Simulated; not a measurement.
# Cm2O4, r2SCAN +U: a self-consistent calculation at fixed positions

Program: an electronic-structure code (development build), plane waves with its own PAW datasets. The cell is a known structure type with other elements put in, at an estimated volume. It was generated, and needn't be a real material.

## Input

Lengths are in Å, energies in eV and positions fractional. Keys for the starting density, mixing and convergence are left out.

```yaml
crystal:
  lattice:
    - [2.70651325, 2.70651325, 0.0]
    - [-2.70651325, 2.70651325, 0.0]
    - [0.0, 0.0, 5.4130265]
  atoms:
    - { symbol: Cm, position: [0.0, 0.0, 0.0], spin: 6.0 }
    - { symbol: Cm, position: [0.5, 0.5, 0.5], spin: 6.0 }
    - { symbol: O, position: [0.5, 0.0, 0.25] }
    - { symbol: O, position: [0.0, 0.5, 0.75] }
    - { symbol: O, position: [0.5, 0.0, 0.75] }
    - { symbol: O, position: [0.0, 0.5, 0.25] }
kpoints:
  mp_grid: { grid: [5, 5, 4], shift: [0.0, 0.0, 0.5] }
magnetization:
  spin_polarized: true
scf:
  occupations: { method: fermi_dirac, width: 0.0671 }
hamiltonian:
  pseudopotentials: { kind: paw }
  xc: r2scan
  hubbard:
    projectors: all-electron-ortho-atomic
    sites: [{ species: Cm, l: f, u_eff: 2.96 }]
basis:
  ecutwfc: 500
```

## Result

- Free energy: -34679.3564 eV per cell, -5779.8927 eV per atom (its zero depends on the PAW datasets)
- Energy extrapolated to zero smearing: -34679.3268 eV per cell
- Valence electrons: 60
- k-points at the start of the run: 12
- Spin: collinear
- Total spin moment of the cell: about 12.0 μB

Electrons near each atom are the smooth valence density's integral over a sphere (radii in Å: Cm 1.40, O 0.95). The spheres may overlap, only waves up to 11 Å⁻¹ are summed, and the values aren't ionic charges. The spin moments are the program's own, from other spheres that don't overlap.

| Atom | Electrons | Spin moment, μB |
|---|---|---|
| Cm 1 | 15.42 | 6.16 |
| Cm 2 | 15.42 | 6.16 |
| O 3 | 5.70 | -0.33 |
| O 4 | 5.70 | -0.33 |
| O 5 | 5.70 | -0.33 |
| O 6 | 5.70 | -0.33 |

Long-wave Fourier components of the smooth valence density, as its integral over the cell times exp(-iG·r), in electrons:

| h k l | d, Å | Re | Im |
|---|---|---|---|
| 0 1 1 | 3.125 | 19.9 | 0.00 |
| 0 1 -1 | 3.125 | 19.9 | 0.00 |
| 1 0 1 | 3.125 | 19.9 | 0.00 |
| 1 0 -1 | 3.125 | 19.9 | 0.00 |
| 0 0 2 | 2.707 | 0.15 | 0.00 |
| 1 1 0 | 2.707 | 0.15 | 0.00 |
| 1 -1 0 | 2.707 | 0.15 | 0.00 |
| 0 2 0 | 1.914 | 21.3 | 0.00 |
| 1 1 2 | 1.914 | 21.3 | 0.00 |
| 1 1 -2 | 1.914 | 21.3 | 0.00 |
| 1 -1 2 | 1.914 | 21.3 | 0.00 |
| 1 -1 -2 | 1.914 | 21.3 | 0.00 |
| 2 0 0 | 1.914 | 21.3 | 0.00 |
| 0 1 3 | 1.632 | 6.88 | 0.00 |

This state isn't known to be the ground state. An open f shell has many self-consistent states, and a run often ends in a higher one.
